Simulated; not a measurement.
# Te4K4Mn2, a composed functional: a self-consistent calculation at fixed positions

Program: an electronic-structure code (development build), plane waves with its own PAW datasets. The cell is strained, with displaced atoms. It was generated, and needn't be a real material.

## Input

Lengths are in Å, energies in eV and positions fractional. Keys for the starting density, mixing and convergence are left out.

```yaml
crystal:
  lattice:
    - [0.123412, 0.03887, 7.087136]
    - [7.568713, -0.002661, 0.134276]
    - [3.720141, 7.050217, -3.436545]
  atoms:
    - { symbol: Te, position: [0.875377, 0.322033, 0.773429] }
    - { symbol: Te, position: [0.080259, 0.701653, 0.199802] }
    - { symbol: Te, position: [0.613179, 0.068838, 0.213917] }
    - { symbol: Te, position: [0.404949, 0.927601, 0.815815] }
    - { symbol: K, position: [0.147695, 0.172505, 0.333566] }
    - { symbol: K, position: [0.86807, 0.8063, 0.721394] }
    - { symbol: K, position: [0.350483, 0.469859, 0.71369] }
    - { symbol: K, position: [0.668317, 0.517084, 0.283003] }
    - { symbol: Mn, position: [0.234546, 0.009079, 0.000627] }
    - { symbol: Mn, position: [0.730187, 0.028857, 0.942] }
kpoints:
  mp_grid: { grid: [3, 3, 3], shift: [0.0, 0.5, 0.5] }
magnetization:
  spin_polarized: false
scf:
  occupations: { method: fermi_dirac }
  lower_state_search: "off"
hamiltonian:
  pseudopotentials: { kind: paw }
  xc: { exchange: slater, correlation: lyp }
basis:
  ecutwfc: 420
```

## Result

- Free energy: -40594.9852 eV per cell, -4059.4985 eV per atom (its zero depends on the PAW datasets)
- Energy extrapolated to zero smearing: -40594.7216 eV per cell
- Valence electrons: 130
- k-points at the start of the run: 14
- Spin: not polarised

Electrons near each atom are the smooth valence density's integral over a sphere (radii in Å: Te 1.40, K 1.40, Mn 1.40). The spheres may overlap, only waves up to 11 Å⁻¹ are summed, and the values aren't ionic charges.

| Atom | Electrons |
|---|---|
| Te 1 | 14.12 |
| Te 2 | 14.07 |
| Te 3 | 14.06 |
| Te 4 | 14.21 |
| K 5 | 7.79 |
| K 6 | 7.81 |
| K 7 | 7.80 |
| K 8 | 7.80 |
| Mn 9 | 14.16 |
| Mn 10 | 14.32 |

Long-wave Fourier components of the smooth valence density, as its integral over the cell times exp(-iG·r), in electrons:

| h k l | d, Å | Re | Im |
|---|---|---|---|
| 0 0 1 | 7.071 | 33.9 | 5.43 |
| 0 1 0 | 6.673 | 33.6 | -2.41 |
| 0 1 1 | 6.668 | 37.4 | 4.07 |
| 1 0 0 | 6.362 | 1.09 | 4.41 |
| 1 0 -1 | 6.305 | -0.10 | 1.65 |
| 1 1 0 | 5.264 | -4.31 | 0.86 |
| 1 -1 -1 | 5.082 | -2.27 | -0.55 |
| 1 1 1 | 4.238 | 15.9 | 2.13 |
| 1 1 -1 | 4.207 | -16.4 | 0.37 |
| 1 -1 0 | 4.144 | -24.3 | -5.42 |
| 1 -1 -2 | 4.110 | 27.5 | 1.78 |
| 0 1 -1 | 4.003 | 24.7 | 0.48 |
| 0 1 2 | 3.999 | 30.3 | 10.8 |
| 1 0 1 | 3.945 | -5.79 | -2.53 |

This state isn't known to be the ground state.
